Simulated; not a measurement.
# I8Zr4, PBE: a self-consistent calculation at fixed positions

Program: an electronic-structure code (development build), plane waves with its own PAW datasets. The cell matches entry 1537359 of the Crystallography Open Database, at 0.973 times its volume per atom.

## Input

Lengths are in Å, energies in eV and positions fractional. Keys for the starting density, mixing and convergence are left out.

```yaml
crystal:
  lattice:
    - [6.75829, 0.0, 0.0]
    - [0.0, 3.706607, 0.0]
    - [-1.459616, 0.0, 14.727524]
  atoms:
    - { symbol: I, position: [0.0545, 0.25, 0.8901] }
    - { symbol: I, position: [0.9455, 0.75, 0.1099] }
    - { symbol: I, position: [0.4498, 0.25, 0.1473] }
    - { symbol: I, position: [0.5502, 0.75, 0.8527] }
    - { symbol: Zr, position: [0.688, 0.25, 0.9969] }
    - { symbol: Zr, position: [0.312, 0.75, 0.0031] }
    - { symbol: Zr, position: [0.1892, 0.25, 0.5036] }
    - { symbol: Zr, position: [0.8108, 0.75, 0.4964] }
    - { symbol: I, position: [0.6031, 0.25, 0.6095] }
    - { symbol: I, position: [0.3969, 0.75, 0.3905] }
    - { symbol: I, position: [0.8881, 0.25, 0.3528] }
    - { symbol: I, position: [0.1119, 0.75, 0.6472] }
kpoints:
  mp_grid: { grid: [3, 5, 2], shift: [0.0, 0.5, 0.5] }
magnetization:
  spin_polarized: false
scf:
  occupations: { method: fermi_dirac, width: 0.0941 }
  lower_state_search: "off"
hamiltonian:
  pseudopotentials: { kind: paw }
  xc: pbe
basis:
  ecutwfc: 420
```

## Result

- Free energy: -76849.1288 eV per cell, -6404.0941 eV per atom (its zero depends on the PAW datasets)
- Energy extrapolated to zero smearing: -76849.1010 eV per cell
- Valence electrons: 184
- k-points at the start of the run: 9
- Spin: not polarised

Electrons near each atom are the smooth valence density's integral over a sphere (radii in Å: I 1.40, Zr 1.40). The spheres may overlap, only waves up to 11 Å⁻¹ are summed, and the values aren't ionic charges.

| Atom | Electrons |
|---|---|
| I 1 | 15.18 |
| I 2 | 15.18 |
| I 3 | 15.18 |
| I 4 | 15.18 |
| Zr 5 | 10.08 |
| Zr 6 | 10.08 |
| Zr 7 | 10.08 |
| Zr 8 | 10.08 |
| I 9 | 15.18 |
| I 10 | 15.18 |
| I 11 | 15.19 |
| I 12 | 15.19 |

Long-wave Fourier components of the smooth valence density, as its integral over the cell times exp(-iG·r), in electrons:

| h k l | d, Å | Re | Im |
|---|---|---|---|
| 0 0 1 | 14.727 | -0.07 | 0.00 |
| 0 0 2 | 7.364 | 36.5 | 0.00 |
| 1 0 0 | 6.725 | -1.43 | 0.00 |
| 1 0 -1 | 6.359 | -8.89 | 0.00 |
| 1 0 1 | 5.902 | -2.76 | 0.00 |
| 1 0 -2 | 5.229 | 3.27 | 0.00 |
| 0 0 3 | 4.909 | -0.18 | 0.00 |
| 1 0 2 | 4.739 | 0.72 | 0.00 |
| 1 0 -3 | 4.166 | 9.97 | 0.00 |
| 1 0 3 | 3.791 | 4.39 | 0.00 |
| 0 0 4 | 3.682 | -54.6 | 0.00 |
| 0 1 1 | 3.595 | -6.88 | 0.00 |
| 0 1 -1 | 3.595 | 6.88 | 0.00 |
| 1 0 -4 | 3.373 | -16.7 | 0.00 |

This state isn't known to be the ground state.
